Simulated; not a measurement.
# O4Mn2Ti2, BLYP +U: a self-consistent calculation at fixed positions

Program: an electronic-structure code (development build), plane waves with its own PAW datasets. The cell is a known structure type with other elements put in, at an estimated volume. It was generated, and needn't be a real material.

## Input

Lengths are in Å, energies in eV and positions fractional. Keys for the starting density, mixing and convergence are left out.

```yaml
crystal:
  lattice:
    - [3.12020902, 0.0, 0.0]
    - [-1.56010401, 2.70218269, 0.0]
    - [0.0, 0.0, 11.77043562]
  atoms:
    - { symbol: O, position: [0.3333, 0.6667, 0.0892] }
    - { symbol: O, position: [0.6666, 0.3333, 0.5892] }
    - { symbol: O, position: [0.3333, 0.6667, 0.4108] }
    - { symbol: O, position: [0.6667, 0.3334, 0.9108] }
    - { symbol: Mn, position: [0.3333, 0.6667, 0.25] }
    - { symbol: Mn, position: [0.6666, 0.3333, 0.75] }
    - { symbol: Ti, position: [0.0, 0.0, 0.0] }
    - { symbol: Ti, position: [0.0, 0.0, 0.5] }
kpoints:
  mp_grid: { grid: [7, 7, 2], shift: [0.0, 0.0, 0.0] }
magnetization:
  spin_polarized: false
scf:
  occupations: { method: fermi_dirac }
  lower_state_search: "off"
hamiltonian:
  pseudopotentials: { kind: paw }
  xc: blyp
  hubbard:
    projectors: all-electron-ortho-atomic
    sites:
      - { species: Mn, l: d, u_eff: 2.06 }
      - { species: Ti, l: d, u_eff: 6.31 }
basis:
  ecutwfc: 420
```

## Result

- Free energy: -15090.1794 eV per cell, -1886.2724 eV per atom (its zero depends on the PAW datasets)
- Energy extrapolated to zero smearing: -15089.9438 eV per cell
- Valence electrons: 78
- k-points at the start of the run: 50
- Spin: not polarised

Electrons near each atom are the smooth valence density's integral over a sphere (radii in Å: O 0.95, Mn 1.40, Ti 1.40). The spheres may overlap, only waves up to 11 Å⁻¹ are summed, and the values aren't ionic charges.

| Atom | Electrons |
|---|---|
| O 1 | 5.80 |
| O 2 | 5.80 |
| O 3 | 5.80 |
| O 4 | 5.80 |
| Mn 5 | 14.69 |
| Mn 6 | 14.69 |
| Ti 7 | 11.15 |
| Ti 8 | 11.15 |

Eigenvalues of the Hubbard occupation matrices (for one spin):

- Mn 5 3d: 0.36 0.63 0.63 0.65 0.65
- Mn 6 3d: 0.36 0.63 0.63 0.65 0.66
- Ti 7 3d: 0.12 0.22 0.22 0.27 0.27
- Ti 8 3d: 0.12 0.22 0.22 0.27 0.27

Long-wave Fourier components of the smooth valence density, as its integral over the cell times exp(-iG·r), in electrons:

| h k l | d, Å | Re | Im |
|---|---|---|---|
| 0 0 2 | 5.885 | 2.89 | 0.00 |
| 0 0 4 | 2.943 | 23.9 | 0.00 |
| 0 1 0 | 2.702 | -4.95 | 0.00 |
| 1 0 0 | 2.702 | -4.96 | 0.00 |
| 1 -1 0 | 2.702 | -4.96 | 0.00 |
| 0 1 1 | 2.634 | 24.0 | 0.00 |
| 0 1 -1 | 2.634 | -24.0 | 0.00 |
| 1 0 1 | 2.634 | -24.0 | 0.00 |
| 1 0 -1 | 2.634 | 24.0 | 0.01 |
| 1 -1 1 | 2.634 | 24.0 | 0.01 |
| 1 -1 -1 | 2.634 | -24.0 | -0.01 |
| 0 1 2 | 2.456 | 17.7 | 0.00 |
| 0 1 -2 | 2.456 | 17.7 | 0.00 |
| 1 0 2 | 2.456 | 17.7 | 0.00 |

This state isn't known to be the ground state.
